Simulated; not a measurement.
# O7Zn2V2, r2SCAN: a self-consistent calculation at fixed positions

Program: an electronic-structure code (development build), plane waves with its own PAW datasets. The cell is strained, with displaced atoms. It was generated, and needn't be a real material.

## Input

Lengths are in Å, energies in eV and positions fractional. Keys for the starting density, mixing and convergence are left out.

```yaml
crystal:
  lattice:
    - [3.3233669, 4.11926663, 0.00444]
    - [3.45029755, -4.22353163, 0.05939197]
    - [1.49772817, 0.00738541, -4.66141505]
  atoms:
    - { symbol: O, position: [0.4054696, 0.40991512, 0.79525266] }
    - { symbol: O, position: [0.58771669, 0.58675182, 0.20308748] }
    - { symbol: O, position: [0.36467303, 0.06611523, 0.28708511] }
    - { symbol: O, position: [0.94366637, 0.62444359, 0.70816392] }
    - { symbol: O, position: [0.63448529, 0.93397172, 0.7071795] }
    - { symbol: O, position: [0.05815846, 0.37188891, 0.29506798] }
    - { symbol: Zn, position: [0.32605556, 0.67882615, 0.49338641] }
    - { symbol: Zn, position: [0.67636282, 0.30765218, 0.50891928] }
    - { symbol: V, position: [0.22087659, 0.22115695, 0.09129131] }
    - { symbol: V, position: [0.77798157, 0.78130186, 0.91259918] }
    - { symbol: O, position: [0.00253956, 0.9974282, 0.99748711] }
kpoints:
  mp_grid: { grid: [4, 4, 4], shift: [0.0, 0.5, 0.0] }
magnetization:
  spin_polarized: false
scf:
  occupations: { method: fermi_dirac }
  lower_state_search: "off"
hamiltonian:
  pseudopotentials: { kind: paw }
  xc: r2scan
basis:
  ecutwfc: 500
```

## Result

- Free energy: -16470.1479 eV per cell, -1497.2862 eV per atom (its zero depends on the PAW datasets)
- Energy extrapolated to zero smearing: -16470.1479 eV per cell
- Valence electrons: 92
- k-points at the start of the run: 32
- Spin: not polarised

Electrons near each atom are the smooth valence density's integral over a sphere (radii in Å: O 0.95, Zn 1.40, V 1.40). The spheres may overlap, only waves up to 11 Å⁻¹ are summed, and the values aren't ionic charges.

| Atom | Electrons |
|---|---|
| O 1 | 5.90 |
| O 2 | 5.90 |
| O 3 | 5.89 |
| O 4 | 5.78 |
| O 5 | 5.87 |
| O 6 | 5.82 |
| Zn 7 | 11.36 |
| Zn 8 | 11.32 |
| V 9 | 16.11 |
| V 10 | 15.96 |
| O 11 | 5.95 |

Long-wave Fourier components of the smooth valence density, as the integral over the cell of the density times exp(-iG·r), in electrons:

| h k l | d, Å | Re | Im |
|---|---|---|---|
| 0 1 0 | 5.194 | -5.60 | -0.47 |
| 1 0 0 | 5.030 | -6.10 | -0.28 |
| 0 0 1 | 4.675 | 0.38 | 0.03 |
| 1 -1 0 | 4.170 | 15.6 | 0.84 |
| 0 1 1 | 3.958 | -2.38 | 0.51 |
| 1 0 1 | 3.923 | -3.29 | -0.01 |
| 1 1 0 | 3.233 | -7.11 | 0.73 |
| 0 1 -1 | 3.134 | 24.7 | 0.45 |
| 1 -1 1 | 3.132 | 34.0 | -1.14 |
| 1 1 1 | 3.129 | -39.0 | -0.41 |
| 1 -1 -1 | 3.092 | 33.7 | -0.40 |
| 1 0 -1 | 3.077 | 26.1 | -0.21 |
| 0 2 0 | 2.597 | -11.3 | -0.50 |
| 1 -2 0 | 2.585 | 12.6 | -1.43 |

This state isn't known to be the ground state.
